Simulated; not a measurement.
# Cd2O8C4, PBE: a self-consistent calculation at fixed positions

Program: an electronic-structure code (development build), plane waves with its own PAW datasets. The cell is strained, with displaced atoms. It was generated, and needn't be a real material.

## Input

Lengths are in Å, energies in eV and positions fractional. Keys for the starting density, mixing and convergence are left out.

```yaml
crystal:
  lattice:
    - [5.757566, -0.012901, 0.021572]
    - [-0.01163, 5.231818, -0.059557]
    - [-2.311601, -0.055258, 5.086939]
  atoms:
    - { symbol: Cd, position: [0.0018, 0.001378, 0.001247] }
    - { symbol: Cd, position: [0.500832, 0.500258, 0.502008] }
    - { symbol: O, position: [0.886127, 0.230031, 0.261634] }
    - { symbol: O, position: [0.611052, 0.72777, 0.236811] }
    - { symbol: O, position: [0.112833, 0.769217, 0.737131] }
    - { symbol: O, position: [0.389359, 0.270882, 0.765024] }
    - { symbol: O, position: [0.825744, 0.196836, 0.613329] }
    - { symbol: O, position: [0.673513, 0.691952, 0.887083] }
    - { symbol: O, position: [0.180787, 0.803719, 0.389092] }
    - { symbol: O, position: [0.321531, 0.303056, 0.112047] }
    - { symbol: C, position: [0.918205, 0.122845, 0.458949] }
    - { symbol: C, position: [0.583279, 0.622297, 0.036401] }
    - { symbol: C, position: [0.086492, 0.880033, 0.541814] }
    - { symbol: C, position: [0.41525, 0.379747, 0.962749] }
kpoints:
  mp_grid: { grid: [4, 4, 4], shift: [0.0, 0.0, 0.5] }
magnetization:
  spin_polarized: false
scf:
  occupations: { method: fermi_dirac, width: 0.1148 }
  lower_state_search: "off"
hamiltonian:
  pseudopotentials: { kind: paw }
  xc: pbe
basis:
  ecutwfc: 420
```

## Result

- Free energy: -22047.3999 eV per cell, -1574.8143 eV per atom (its zero depends on the PAW datasets)
- Energy extrapolated to zero smearing: -22047.3999 eV per cell
- Valence electrons: 104
- k-points at the start of the run: 32
- Spin: not polarised

Electrons near each atom are the smooth valence density's integral over a sphere (radii in Å: Cd 1.40, O 0.95, C 1.06). The spheres may overlap, only waves up to 11 Å⁻¹ are summed, and the values aren't ionic charges.

| Atom | Electrons |
|---|---|
| Cd 1 | 18.80 |
| Cd 2 | 18.81 |
| O 3 | 6.09 |
| O 4 | 6.10 |
| O 5 | 6.07 |
| O 6 | 6.10 |
| O 7 | 6.02 |
| O 8 | 6.08 |
| O 9 | 6.01 |
| O 10 | 6.04 |
| C 11 | 5.98 |
| C 12 | 6.18 |
| C 13 | 5.93 |
| C 14 | 6.07 |

Long-wave Fourier components of the smooth valence density, as its integral over the cell times exp(-iG·r), in electrons:

| h k l | d, Å | Re | Im |
|---|---|---|---|
| 1 0 0 | 5.250 | -0.22 | -0.35 |
| 0 1 0 | 5.231 | -0.28 | -0.20 |
| 0 0 1 | 5.095 | 0.15 | 0.18 |
| 1 0 -1 | 4.761 | 11.9 | 0.08 |
| 1 -1 0 | 3.731 | 41.6 | 0.04 |
| 0 1 -1 | 3.693 | 17.8 | 0.09 |
| 1 1 0 | 3.681 | 41.7 | -0.93 |
| 0 1 1 | 3.608 | 17.5 | -0.66 |
| 1 1 -1 | 3.537 | -5.96 | -0.27 |
| 1 -1 -1 | 3.505 | 6.05 | -0.12 |
| 1 0 1 | 3.079 | 15.0 | -0.39 |
| 2 0 -1 | 2.860 | -0.03 | -0.65 |
| 1 0 -2 | 2.784 | -0.07 | -0.05 |
| 1 -1 1 | 2.679 | 23.2 | 0.10 |

This state isn't known to be the ground state.
